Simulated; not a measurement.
# V2Se4Na2, r2SCAN with spin-orbit coupling: a self-consistent calculation at fixed positions

Program: an electronic-structure code (development build), plane waves with its own PAW datasets. The cell is a known structure type with other elements put in, at an estimated volume. It was generated, and needn't be a real material.

## Input

Lengths are in Å, energies in eV and positions fractional. Keys for the starting density, mixing and convergence are left out.

```yaml
crystal:
  lattice:
    - [3.523572, 6.103004, 0.0]
    - [-1.761786, 3.051502, 0.0]
    - [0.0, -2.034331, 7.378514]
  atoms:
    - { symbol: V, position: [0.0, 0.0, 0.0], spin: 2, spin_axis: [0.0, -0.26579, 0.96403] }
    - { symbol: V, position: [0.5, 0.0, 0.0], spin: 2, spin_axis: [0.0, -0.26579, 0.96403] }
    - { symbol: Se, position: [0.305, 0.61, 0.83] }
    - { symbol: Se, position: [0.805, 0.61, 0.83] }
    - { symbol: Na, position: [0.415, 0.83, 0.49] }
    - { symbol: Na, position: [0.915, 0.83, 0.49] }
    - { symbol: Se, position: [0.2, 0.4, 0.2] }
    - { symbol: Se, position: [0.7, 0.4, 0.2] }
kpoints:
  mp_grid: { grid: [3, 6, 3], shift: [0.0, 0.0, 0.0] }
magnetization:
  noncollinear: true
  spin_orbit: true
scf:
  occupations: { method: fermi_dirac, width: 0.1221 }
hamiltonian:
  pseudopotentials: { kind: paw_fr }
  xc: r2scan
basis:
  ecutwfc: 500
```

## Result

- Free energy: -30716.6383 eV per cell, -3839.5798 eV per atom (its zero depends on the PAW datasets)
- Energy extrapolated to zero smearing: -30716.5215 eV per cell
- Valence electrons: 108
- k-points at the start of the run: 54
- Spin: spinor wavefunctions
- Total spin moment of the cell: about (0.0, -1.1, 3.9) μB

Electrons near each atom are the smooth valence density's integral over a sphere (radii in Å: V 1.40, Se 1.40, Na 1.40). The spheres may overlap, only waves up to 11 Å⁻¹ are summed, and the values aren't ionic charges. The spin moments are the program's own, under a smooth weight round each atom that overlaps its neighbours', so an atom can show some of a neighbour's spin and they needn't add up to the total.

| Atom | Electrons | Spin moment (x, y, z), μB |
|---|---|---|
| V 1 | 12.46 | 0.00, -0.46, 1.68 |
| V 2 | 12.46 | 0.00, -0.46, 1.68 |
| Se 3 | 15.38 | 0.00, 0.00, 0.01 |
| Se 4 | 15.38 | 0.00, 0.00, 0.01 |
| Na 5 | 8.24 | 0.00, 0.00, 0.01 |
| Na 6 | 8.24 | 0.00, 0.00, 0.01 |
| Se 7 | 15.27 | 0.00, 0.01, -0.03 |
| Se 8 | 15.27 | 0.00, 0.01, -0.03 |

Long-wave Fourier components of the smooth valence density, as the integral over the cell of the density times exp(-iG·r), in electrons:

| h k l | d, Å | Re | Im |
|---|---|---|---|
| 0 0 1 | 7.378 | 30.8 | -3.32 |
| 0 0 2 | 3.689 | -0.25 | 8.18 |
| 2 0 0 | 3.023 | -11.6 | 12.9 |
| 0 1 0 | 3.023 | -11.6 | 12.9 |
| 2 1 -1 | 3.023 | -11.6 | -12.9 |
| 0 1 -1 | 2.942 | 20.3 | -10.5 |
| 2 0 -1 | 2.942 | 20.3 | -10.5 |
| 2 1 0 | 2.942 | 20.2 | 10.5 |
| 2 0 1 | 2.672 | -25.1 | -7.05 |
| 0 1 1 | 2.672 | -25.1 | -7.05 |
| 2 1 -2 | 2.672 | -25.1 | 7.05 |
| 2 1 1 | 2.513 | 59.0 | -15.9 |
| 2 0 -2 | 2.513 | 59.1 | 15.9 |
| 0 1 -2 | 2.513 | 59.1 | 15.9 |

This state isn't known to be the ground state.
